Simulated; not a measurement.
# NiHf, PBE with spin-orbit coupling: a self-consistent calculation at fixed positions

Program: an electronic-structure code (development build), plane waves with its own PAW datasets. The cell is a known structure type with other elements put in, at an estimated volume. It was generated, and needn't be a real material.

## Input

Lengths are in Å, energies in eV and positions fractional. Keys for the starting density, mixing and convergence are left out.

```yaml
crystal:
  lattice:
    - [3.18946, 0.0, 0.0]
    - [0.0, 3.18946, 0.0]
    - [0.0, 0.0, 3.18946]
  atoms:
    - { symbol: Ni, position: [0.5, 0.5, 0.5] }
    - { symbol: Hf, position: [0.0, 0.0, 0.0] }
kpoints:
  mp_grid: { grid: [6, 6, 6], shift: [0.0, 0.0, 0.0] }
magnetization:
  noncollinear: true
  spin_orbit: true
scf:
  occupations: { method: fermi_dirac }
hamiltonian:
  pseudopotentials: { kind: paw_fr }
  xc: pbe
basis:
  ecutwfc: 420
```

## Result

- Free energy: -21580.8805 eV per cell, -10790.4402 eV per atom (its zero depends on the PAW datasets)
- Energy extrapolated to zero smearing: -21580.8412 eV per cell
- Valence electrons: 44
- k-points at the start of the run: 20
- Spin: spinor wavefunctions, with every site's spin moment under 0.01 μB

Electrons near each atom are the smooth valence density's integral over a sphere (radii in Å: Ni 1.38, Hf 1.40). The spheres may overlap, only waves up to 11 Å⁻¹ are summed, and the values aren't ionic charges.

| Atom | Electrons |
|---|---|
| Ni 1 | 17.81 |
| Hf 2 | 24.02 |

Long-wave Fourier components of the smooth valence density, as the integral over the cell of the density times exp(-iG·r), in electrons:

| h k l | d, Å | Re | Im |
|---|---|---|---|
| 0 0 1 | 3.189 | 4.01 | 0.00 |
| 0 1 0 | 3.189 | 4.01 | 0.00 |
| 1 0 0 | 3.189 | 4.01 | 0.00 |
| 0 1 1 | 2.255 | 25.2 | 0.00 |
| 0 1 -1 | 2.255 | 25.2 | 0.00 |
| 1 0 1 | 2.255 | 25.2 | 0.00 |
| 1 0 -1 | 2.255 | 25.2 | 0.00 |
| 1 1 0 | 2.255 | 25.2 | 0.00 |
| 1 -1 0 | 2.255 | 25.2 | 0.00 |
| 1 1 1 | 1.841 | 1.34 | 0.00 |
| 1 1 -1 | 1.841 | 1.34 | 0.00 |
| 1 -1 1 | 1.841 | 1.34 | 0.00 |
| 1 -1 -1 | 1.841 | 1.34 | 0.00 |
| 0 0 2 | 1.595 | 17.1 | 0.00 |

This state isn't known to be the ground state.
